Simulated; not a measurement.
# Rh2Pb4CeO6C3H3, PBE: a self-consistent calculation at fixed positions

Program: an electronic-structure code (development build), plane waves with its own PAW datasets. The cell is a stack of two films. It was generated, and needn't be a real material.

## Input

Lengths are in Å, energies in eV and positions fractional. Keys for the starting density, mixing and convergence are left out.

```yaml
crystal:
  lattice:
    - [5.995251, -0.000308, -0.006509]
    - [-2.145913, 5.564216, 0.007321]
    - [-0.009723, 0.008015, 8.914886]
  atoms:
    - { symbol: Rh, position: [0.931047, 0.424585, 0.338588] }
    - { symbol: Rh, position: [0.717696, 0.646367, 0.111281] }
    - { symbol: Pb, position: [0.174647, 0.513949, 0.072094] }
    - { symbol: Pb, position: [0.06087, 0.953849, 0.295647] }
    - { symbol: Pb, position: [0.466311, 0.550065, 0.366845] }
    - { symbol: Pb, position: [0.590315, 0.110236, 0.155251] }
    - { symbol: Ce, position: [0.85946, 0.819646, 0.857655] }
    - { symbol: O, position: [0.95413, 0.907969, 0.543026] }
    - { symbol: O, position: [0.509996, 0.716789, 0.659575] }
    - { symbol: O, position: [0.760567, 0.461217, 0.66155] }
    - { symbol: O, position: [0.28178, 0.244615, 0.518105] }
    - { symbol: O, position: [0.236315, 0.778401, 0.798956] }
    - { symbol: O, position: [0.824673, 0.188555, 0.802648] }
    - { symbol: C, position: [0.352898, 0.302979, 0.928363] }
    - { symbol: C, position: [0.302832, 0.726578, 0.672339] }
    - { symbol: C, position: [0.770334, 0.263592, 0.671266] }
    - { symbol: H, position: [0.347605, 0.30947, 0.800227] }
    - { symbol: H, position: [0.20945, 0.664745, 0.574661] }
    - { symbol: H, position: [0.708033, 0.153211, 0.573672] }
kpoints:
  mp_grid: { grid: [3, 3, 2], shift: [0.0, 0.5, 0.0] }
magnetization:
  spin_polarized: false
scf:
  occupations: { method: fermi_dirac }
  lower_state_search: "off"
hamiltonian:
  pseudopotentials: { kind: paw }
  xc: pbe
basis:
  ecutwfc: 420
```

## Result

- Free energy: -71202.3139 eV per cell, -3747.4902 eV per atom (its zero depends on the PAW datasets)
- Energy extrapolated to zero smearing: -71202.1298 eV per cell
- Valence electrons: 153
- k-points at the start of the run: 10
- Spin: not polarised

Electrons near each atom are the smooth valence density's integral over a sphere (radii in Å: Rh 1.40, Pb 1.40, Ce 1.40, O 0.95, C 1.06, H 0.66). The spheres may overlap, only waves up to 11 Å⁻¹ are summed, and the values aren't ionic charges.

| Atom | Electrons |
|---|---|
| Rh 1 | 16.05 |
| Rh 2 | 16.33 |
| Pb 3 | 12.05 |
| Pb 4 | 11.99 |
| Pb 5 | 12.01 |
| Pb 6 | 11.97 |
| Ce 7 | 9.33 |
| O 8 | 5.37 |
| O 9 | 5.91 |
| O 10 | 6.01 |
| O 11 | 5.38 |
| O 12 | 5.94 |
| O 13 | 5.86 |
| C 14 | 3.52 |
| C 15 | 5.54 |
| C 16 | 5.55 |
| H 17 | 0.79 |
| H 18 | 0.96 |
| H 19 | 0.89 |

Long-wave Fourier components of the smooth valence density, as its integral over the cell times exp(-iG·r), in electrons:

| h k l | d, Å | Re | Im |
|---|---|---|---|
| 0 0 1 | 8.915 | 1.40 | -20.7 |
| 1 0 0 | 5.594 | 9.83 | 14.9 |
| 0 1 0 | 5.564 | -21.5 | 11.1 |
| 1 -1 0 | 4.931 | 5.87 | -0.45 |
| 1 0 -1 | 4.741 | -6.20 | 10.3 |
| 1 0 1 | 4.735 | -2.38 | 2.87 |
| 0 1 1 | 4.724 | -5.30 | 19.3 |
| 0 1 -1 | 4.716 | 5.32 | -3.92 |
| 0 0 2 | 4.457 | -16.6 | -6.48 |
| 1 -1 -1 | 4.320 | 0.97 | 4.86 |
| 1 -1 1 | 4.309 | -7.62 | -3.19 |
| 1 0 -2 | 3.488 | -15.5 | -28.5 |
| 1 0 2 | 3.484 | 6.59 | 6.80 |
| 0 1 2 | 3.482 | 0.10 | -1.13 |

This state isn't known to be the ground state.
